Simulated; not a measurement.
# Sn11Co3, PBE: a self-consistent calculation at fixed positions

Program: an electronic-structure code (development build), plane waves with its own PAW datasets. The cell is a known structure type with other elements put in, then strained and with its atoms displaced. It was generated, and needn't be a real material.

## Input

Lengths are in Å, energies in eV and positions fractional. Keys for the starting density, mixing and convergence are left out.

```yaml
crystal:
  lattice:
    - [-2.322608, 6.619958, 5.62181]
    - [4.749719, -0.023086, 0.075246]
    - [2.255835, 6.435029, -5.416156]
  atoms:
    - { symbol: Sn, position: [0.486263, 0.976061, 0.507145] }
    - { symbol: Sn, position: [0.700694, 0.504142, 0.704455] }
    - { symbol: Sn, position: [0.319798, 0.513929, 0.308219] }
    - { symbol: Sn, position: [0.706598, 0.345034, 0.036718] }
    - { symbol: Sn, position: [0.977917, 0.363658, 0.273729] }
    - { symbol: Sn, position: [0.28688, 0.674189, 0.971299] }
    - { symbol: Sn, position: [0.039414, 0.656654, 0.711877] }
    - { symbol: Sn, position: [0.43889, 0.157488, 0.127884] }
    - { symbol: Sn, position: [0.881347, 0.142727, 0.580022] }
    - { symbol: Sn, position: [0.582732, 0.85629, 0.872262] }
    - { symbol: Sn, position: [0.12133, 0.88423, 0.431323] }
    - { symbol: Co, position: [0.993818, 0.978794, 0.9833] }
    - { symbol: Co, position: [0.310036, 0.305539, 0.70414] }
    - { symbol: Co, position: [0.691143, 0.699265, 0.311671] }
kpoints:
  mp_grid: { grid: [2, 4, 2], shift: [0.0, 0.0, 0.5] }
magnetization:
  spin_polarized: false
scf:
  occupations: { method: fermi_dirac }
  lower_state_search: "off"
hamiltonian:
  pseudopotentials: { kind: paw }
  xc: pbe
basis:
  ecutwfc: 420
```

## Result

- Free energy: -81629.8508 eV per cell, -5830.7036 eV per atom (its zero depends on the PAW datasets)
- Energy extrapolated to zero smearing: -81629.5049 eV per cell
- Valence electrons: 205
- k-points at the start of the run: 8
- Spin: not polarised

Electrons near each atom are the smooth valence density's integral over a sphere (radii in Å: Sn 1.40, Co 1.39). The spheres may overlap, only waves up to 11 Å⁻¹ are summed, and the values aren't ionic charges.

| Atom | Electrons |
|---|---|
| Sn 1 | 12.08 |
| Sn 2 | 12.36 |
| Sn 3 | 12.31 |
| Sn 4 | 12.46 |
| Sn 5 | 12.24 |
| Sn 6 | 12.28 |
| Sn 7 | 12.40 |
| Sn 8 | 12.52 |
| Sn 9 | 12.37 |
| Sn 10 | 12.40 |
| Sn 11 | 12.47 |
| Co 12 | 15.87 |
| Co 13 | 15.96 |
| Co 14 | 15.93 |

Long-wave Fourier components of the smooth valence density, as its integral over the cell times exp(-iG·r), in electrons:

| h k l | d, Å | Re | Im |
|---|---|---|---|
| 1 0 0 | 8.588 | -3.35 | 0.07 |
| 0 0 1 | 8.333 | -0.52 | 3.10 |
| 1 0 1 | 6.525 | -6.38 | 5.62 |
| 1 0 -1 | 5.553 | -7.39 | -0.47 |
| 1 -1 0 | 4.477 | 6.19 | -1.72 |
| 0 1 1 | 4.447 | 2.23 | 2.08 |
| 0 1 0 | 4.416 | -2.51 | 4.57 |
| 1 -1 -1 | 4.317 | -7.28 | -4.51 |
| 2 0 0 | 4.294 | 3.30 | 0.40 |
| 0 0 2 | 4.166 | -3.02 | 2.07 |
| 2 0 1 | 4.093 | 4.41 | -3.76 |
| 1 0 2 | 4.009 | 7.34 | 0.16 |
| 1 1 1 | 3.661 | 6.79 | 6.65 |
| 1 -1 1 | 3.654 | 4.88 | -1.31 |

This state isn't known to be the ground state.
